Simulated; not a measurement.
# LaCoO3, r2SCAN: a self-consistent calculation at fixed positions

Program: an electronic-structure code (development build), plane waves with its own PAW datasets. The cell is strained, with displaced atoms. It was generated, and needn't be a real material.

## Input

Lengths are in Å, energies in eV and positions fractional. Keys for the starting density, mixing and convergence are left out.

```yaml
crystal:
  lattice:
    - [3.664698, -0.00591, 0.102631]
    - [-0.00591, 3.815225, -0.016745]
    - [0.102631, -0.016745, 3.8126]
  atoms:
    - { symbol: La, position: [0.00963, 0.028484, 0.008265], spin: 0.0 }
    - { symbol: Co, position: [0.529517, 0.514418, 0.52949], spin: 3.0 }
    - { symbol: O, position: [0.562424, 0.542826, 0.982229], spin: 0.0 }
    - { symbol: O, position: [0.9854, 0.503002, 0.500436], spin: 0.0 }
    - { symbol: O, position: [0.478642, 0.964905, 0.493447], spin: 0.0 }
kpoints:
  mp_grid: { grid: [5, 5, 5], shift: [0.0, 0.5, 0.5] }
magnetization:
  spin_polarized: true
scf:
  occupations: { method: methfessel_paxton, width: 0.0185 }
hamiltonian:
  pseudopotentials: { kind: paw }
  xc: r2scan
basis:
  ecutwfc: 500
```

## Result

- Free energy: -13105.7282 eV per cell, -2621.1456 eV per atom (its zero depends on the PAW datasets)
- Energy extrapolated to zero smearing: -13105.7282 eV per cell
- Valence electrons: 46
- k-points at the start of the run: 63
- Spin: collinear, with every site's spin moment under 0.01 μB

Electrons near each atom are the smooth valence density's integral over a sphere (radii in Å: La 1.40, Co 1.39, O 0.95). The spheres may overlap, only waves up to 11 Å⁻¹ are summed, and the values aren't ionic charges.

| Atom | Electrons |
|---|---|
| La 1 | 8.21 |
| Co 2 | 18.77 |
| O 3 | 5.82 |
| O 4 | 5.87 |
| O 5 | 5.81 |

Long-wave Fourier components of the smooth valence density, as the integral over the cell of the density times exp(-iG·r), in electrons:

| h k l | d, Å | Re | Im |
|---|---|---|---|
| 0 1 0 | 3.815 | -13.2 | 2.80 |
| 0 0 1 | 3.808 | -13.0 | 2.61 |
| 1 0 0 | 3.661 | -12.5 | 3.87 |
| 1 0 1 | 2.715 | 10.2 | -3.14 |
| 0 1 -1 | 2.707 | 11.2 | 1.47 |
| 0 1 1 | 2.684 | 10.4 | -4.46 |
| 1 -1 0 | 2.645 | 10.6 | -1.34 |
| 1 1 0 | 2.638 | 9.47 | -8.22 |
| 1 0 -1 | 2.570 | 10.8 | 1.95 |
| 1 -1 1 | 2.220 | 2.49 | 3.25 |
| 1 1 1 | 2.203 | 2.25 | 3.85 |
| 1 1 -1 | 2.135 | 0.57 | -0.47 |
| 1 -1 -1 | 2.127 | 1.52 | -1.46 |
| 0 2 0 | 1.908 | 17.9 | -2.36 |

This state isn't known to be the ground state.
